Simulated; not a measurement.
# P2Eu2Au2, r2SCAN +U: a self-consistent calculation at fixed positions

Program: an electronic-structure code (development build), plane waves with its own PAW datasets. The cell is strained, with displaced atoms. It was generated, and needn't be a real material.

## Input

Lengths are in Å, energies in eV and positions fractional. Keys for the starting density, mixing and convergence are left out.

```yaml
crystal:
  lattice:
    - [4.357342, -0.058131, 0.017333]
    - [-2.229014, 3.785683, 0.02089]
    - [0.033188, 0.065346, 8.350036]
  atoms:
    - { symbol: P, position: [0.334567, 0.676794, 0.247262] }
    - { symbol: P, position: [0.678705, 0.33311, 0.742032] }
    - { symbol: Eu, position: [0.009436, 0.00586, 0.99997] }
    - { symbol: Eu, position: [0.035431, 0.032789, 0.501678] }
    - { symbol: Au, position: [0.32301, 0.662669, 0.745384] }
    - { symbol: Au, position: [0.655424, 0.335617, 0.243996] }
kpoints:
  mp_grid: { grid: [5, 5, 2], shift: [0.5, 0.0, 0.0] }
magnetization:
  spin_polarized: false
scf:
  occupations: { method: fermi_dirac }
hamiltonian:
  pseudopotentials: { kind: paw }
  xc: r2scan
  hubbard:
    projectors: all-electron-ortho-atomic
    sites: [{ species: Eu, l: f, u_eff: 3.14 }]
basis:
  ecutwfc: 500
```

## Result

- Free energy: -45395.5431 eV per cell, -7565.9238 eV per atom (its zero depends on the PAW datasets)
- Energy extrapolated to zero smearing: -45395.3963 eV per cell
- Valence electrons: 82
- k-points at the start of the run: 26
- Spin: not polarised

Electrons near each atom are the smooth valence density's integral over a sphere (radii in Å: P 1.39, Eu 1.40, Au 1.40). The spheres may overlap, only waves up to 11 Å⁻¹ are summed, and the values aren't ionic charges.

| Atom | Electrons |
|---|---|
| P 1 | 4.59 |
| P 2 | 4.61 |
| Eu 3 | 14.61 |
| Eu 4 | 14.61 |
| Au 5 | 18.04 |
| Au 6 | 18.02 |

Eigenvalues of the Hubbard occupation matrices (for one spin):

- Eu 3 4f: 0.00 0.01 0.01 0.22 1.00 1.00 1.00
- Eu 4 4f: 0.00 0.01 0.01 0.21 1.00 1.00 1.00

Long-wave Fourier components of the smooth valence density, as its integral over the cell times exp(-iG·r), in electrons:

| h k l | d, Å | Re | Im |
|---|---|---|---|
| 0 0 1 | 8.349 | 0.01 | 0.17 |
| 0 0 2 | 4.175 | -10.8 | -2.62 |
| 1 -1 0 | 3.813 | 6.50 | -1.26 |
| 0 1 0 | 3.755 | 5.62 | -2.76 |
| 1 0 0 | 3.725 | 5.97 | -4.03 |
| 1 -1 -1 | 3.469 | 19.1 | 0.66 |
| 1 -1 1 | 3.467 | -19.1 | -2.07 |
| 0 1 1 | 3.445 | -18.0 | 1.05 |
| 1 0 1 | 3.421 | 18.6 | 4.14 |
| 0 1 -1 | 3.405 | 18.4 | 1.32 |
| 1 0 -1 | 3.383 | -18.1 | 0.53 |
| 1 -1 -2 | 2.816 | 30.6 | -0.34 |
| 0 1 2 | 2.814 | 30.3 | -1.50 |
| 1 -1 2 | 2.814 | 29.9 | 0.90 |

This state isn't known to be the ground state.
